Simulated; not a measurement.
# Ag3Gd, a composed functional: a self-consistent calculation at fixed positions

Program: an electronic-structure code (development build), plane waves with its own PAW datasets. The cell is a known structure type with other elements put in, at an estimated volume. It was generated, and needn't be a real material.

## Input

Lengths are in Å, energies in eV and positions fractional. Keys for the starting density, mixing and convergence are left out.

```yaml
crystal:
  lattice:
    - [4.2608101, 0.0, 0.0]
    - [0.0, 4.2608101, 0.0]
    - [0.0, 0.0, 4.2608101]
  atoms:
    - { symbol: Ag, position: [0.0, 0.5, 0.5] }
    - { symbol: Ag, position: [0.5, 0.0, 0.5] }
    - { symbol: Ag, position: [0.5, 0.5, 0.0] }
    - { symbol: Gd, position: [0.0, 0.0, 0.0] }
kpoints:
  mp_grid: { grid: [4, 4, 4], shift: [0.0, 0.0, 0.0] }
magnetization:
  spin_polarized: false
scf:
  occupations: { method: tetrahedron }
  lower_state_search: "off"
hamiltonian:
  pseudopotentials: { kind: paw }
  xc: { exchange: { pbe: 0.69, rpw86: 0.31 }, correlation: pbe }
basis:
  ecutwfc: 420
```

## Result

- Free energy: -32158.6624 eV per cell, -8039.6656 eV per atom (its zero depends on the PAW datasets)
- Valence electrons: 75
- k-points at the start of the run: 10
- Spin: not polarised

Electrons near each atom are the smooth valence density's integral over a sphere (radii in Å: Ag 1.40, Gd 1.40). The spheres may overlap, only waves up to 11 Å⁻¹ are summed, and the values aren't ionic charges.

| Atom | Electrons |
|---|---|
| Ag 1 | 18.15 |
| Ag 2 | 18.15 |
| Ag 3 | 18.15 |
| Gd 4 | 15.95 |

Long-wave Fourier components of the smooth valence density, as its integral over the cell times exp(-iG·r), in electrons:

| h k l | d, Å | Re | Im |
|---|---|---|---|
| 0 0 1 | 4.261 | -2.03 | 0.00 |
| 0 1 0 | 4.261 | -2.03 | 0.00 |
| 1 0 0 | 4.261 | -2.03 | 0.00 |
| 0 1 1 | 3.013 | -2.06 | 0.00 |
| 0 1 -1 | 3.013 | -2.06 | 0.00 |
| 1 0 1 | 3.013 | -2.06 | 0.00 |
| 1 0 -1 | 3.013 | -2.06 | 0.00 |
| 1 1 0 | 3.013 | -2.06 | 0.00 |
| 1 -1 0 | 3.013 | -2.06 | 0.00 |
| 1 1 1 | 2.460 | 40.6 | 0.00 |
| 1 1 -1 | 2.460 | 40.6 | 0.00 |
| 1 -1 1 | 2.460 | 40.6 | 0.00 |
| 1 -1 -1 | 2.460 | 40.6 | 0.00 |
| 0 0 2 | 2.130 | 34.4 | 0.00 |

A later search on this cell and these settings reached a state 119 meV per atom lower, so the state above isn't the ground state.
